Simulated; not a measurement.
# Pd4Dy3Ge4, PBE: a self-consistent calculation at fixed positions

Program: an electronic-structure code (development build), plane waves with its own PAW datasets. The cell is a known structure type with other elements put in, then strained and with its atoms displaced. It was generated, and needn't be a real material.

## Input

Lengths are in Å, energies in eV and positions fractional. Keys for the starting density, mixing and convergence are left out.

```yaml
crystal:
  lattice:
    - [-0.170504, 0.032472, 4.126413]
    - [7.240124, -3.477428, 1.751593]
    - [7.403271, 3.462622, -2.320936]
  atoms:
    - { symbol: Pd, position: [0.694973, 0.974753, 0.371906] }
    - { symbol: Pd, position: [0.310731, 0.02651, 0.630829] }
    - { symbol: Pd, position: [0.299453, 0.374099, 0.975005] }
    - { symbol: Pd, position: [0.677134, 0.63687, 0.02383] }
    - { symbol: Dy, position: [0.520405, 0.378453, 0.37288] }
    - { symbol: Dy, position: [0.508716, 0.627605, 0.623518] }
    - { symbol: Dy, position: [0.009185, 0.985939, 0.002479] }
    - { symbol: Ge, position: [0.194112, 0.314347, 0.69168] }
    - { symbol: Ge, position: [0.795369, 0.694943, 0.308056] }
    - { symbol: Ge, position: [0.9955, 0.224502, 0.213026] }
    - { symbol: Ge, position: [0.969929, 0.788809, 0.777889] }
kpoints:
  mp_grid: { grid: [5, 3, 3], shift: [0.5, 0.0, 0.0] }
magnetization:
  spin_polarized: false
scf:
  occupations: { method: fermi_dirac }
  lower_state_search: "off"
hamiltonian:
  pseudopotentials: { kind: paw }
  xc: pbe
basis:
  ecutwfc: 420
```

## Result

- Free energy: -76885.5579 eV per cell, -6989.5962 eV per atom (its zero depends on the PAW datasets)
- Energy extrapolated to zero smearing: -76884.3790 eV per cell
- Valence electrons: 188
- k-points at the start of the run: 23
- Spin: not polarised

Electrons near each atom are the smooth valence density's integral over a sphere (radii in Å: Pd 1.40, Dy 1.40, Ge 1.40). The spheres may overlap, only waves up to 11 Å⁻¹ are summed, and the values aren't ionic charges.

| Atom | Electrons |
|---|---|
| Pd 1 | 17.41 |
| Pd 2 | 17.41 |
| Pd 3 | 17.42 |
| Pd 4 | 17.43 |
| Dy 5 | 17.94 |
| Dy 6 | 17.95 |
| Dy 7 | 17.86 |
| Ge 8 | 13.06 |
| Ge 9 | 13.12 |
| Ge 10 | 13.11 |
| Ge 11 | 13.16 |

Long-wave Fourier components of the smooth valence density, as its integral over the cell times exp(-iG·r), in electrons:

| h k l | d, Å | Re | Im |
|---|---|---|---|
| 0 1 1 | 7.304 | -16.9 | 1.71 |
| 0 1 0 | 6.295 | -1.68 | 2.73 |
| 0 0 1 | 6.289 | -1.48 | -0.11 |
| 1 0 -1 | 4.048 | -7.19 | -3.88 |
| 0 2 1 | 3.994 | -3.20 | 3.65 |
| 0 1 2 | 3.990 | -2.15 | 1.40 |
| 1 1 0 | 3.882 | -8.51 | -2.02 |
| 0 2 2 | 3.652 | 1.70 | 1.79 |
| 1 0 0 | 3.569 | -5.62 | 3.74 |
| 1 1 -1 | 3.521 | 0.99 | 4.74 |
| 0 1 -1 | 3.486 | 6.24 | 0.27 |
| 1 -1 -1 | 3.299 | 13.0 | -0.99 |
| 1 -1 -2 | 3.275 | 9.97 | 0.47 |
| 1 0 -2 | 3.259 | 12.6 | -2.23 |

This state isn't known to be the ground state.
